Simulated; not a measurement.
# AgRhO2, a composed functional: a self-consistent calculation at fixed positions

Program: an electronic-structure code (development build), plane waves with its own PAW datasets. The cell is a known structure type with other elements put in, at an estimated volume. It was generated, and needn't be a real material.

## Input

Lengths are in Å, energies in eV and positions fractional. Keys for the starting density, mixing and convergence are left out.

```yaml
crystal:
  lattice:
    - [1.489636, 2.580123, 0.0]
    - [-1.489636, 2.580123, 0.0]
    - [0.0, -1.720082, 6.241288]
  atoms:
    - { symbol: Ag, position: [0.0, 0.0, 0.0] }
    - { symbol: Rh, position: [0.5, 0.5, 0.5], spin: 1.0 }
    - { symbol: O, position: [0.11215, 0.11215, 0.33645] }
    - { symbol: O, position: [0.88785, 0.88785, 0.66355] }
kpoints:
  mp_grid: { grid: [4, 4, 2], shift: [0, 0, 0] }
magnetization:
  spin_polarized: true
scf:
  occupations: { method: fermi_dirac, width: 0.0861 }
hamiltonian:
  pseudopotentials: { kind: paw }
  xc:
    exchange: hjs_pbesol
    correlation: pbesol
    exx: { coeff: 0.288, omega: 0.18 }
basis:
  ecutwfc: 420
```

## Result

The hybrid ran on the mesh above. Its free energy and density were then corrected to a 7×7×3 mesh, by adding the change that a PBEsol run showed between the two meshes.

- Free energy: -15032.1009 eV per cell, -3758.0252 eV per atom (its zero depends on the PAW datasets)
- Valence electrons: 48
- k-points at the start of the run: 14
- Spin: collinear, with every site's spin moment under 0.01 μB

Electrons near each atom are the smooth valence density's integral over a sphere (radii in Å: Ag 1.40, Rh 1.40, O 0.95). The spheres may overlap, only waves up to 11 Å⁻¹ are summed, and the values aren't ionic charges.

| Atom | Electrons |
|---|---|
| Ag 1 | 18.14 |
| Rh 2 | 16.98 |
| O 3 | 5.77 |
| O 4 | 5.77 |

Long-wave Fourier components of the smooth valence density, as its integral over the cell times exp(-iG·r), in electrons:

| h k l | d, Å | Re | Im |
|---|---|---|---|
| 0 0 1 | 6.241 | -3.75 | 0.00 |
| 0 0 2 | 3.121 | 19.7 | 0.00 |
| 0 1 0 | 2.556 | 7.90 | 0.00 |
| 1 0 0 | 2.556 | 7.90 | 0.00 |
| 1 1 -1 | 2.556 | 7.89 | 0.00 |
| 0 1 -1 | 2.487 | 20.9 | 0.00 |
| 1 0 -1 | 2.487 | 20.9 | 0.00 |
| 1 1 0 | 2.487 | 20.9 | 0.00 |
| 0 1 1 | 2.260 | 11.1 | 0.00 |
| 1 0 1 | 2.260 | 11.1 | 0.00 |
| 1 1 -2 | 2.260 | 11.1 | 0.00 |
| 0 1 -2 | 2.125 | -4.18 | 0.00 |
| 1 0 -2 | 2.125 | -4.18 | 0.00 |
| 1 1 1 | 2.125 | -4.18 | 0.00 |

This state isn't known to be the ground state.
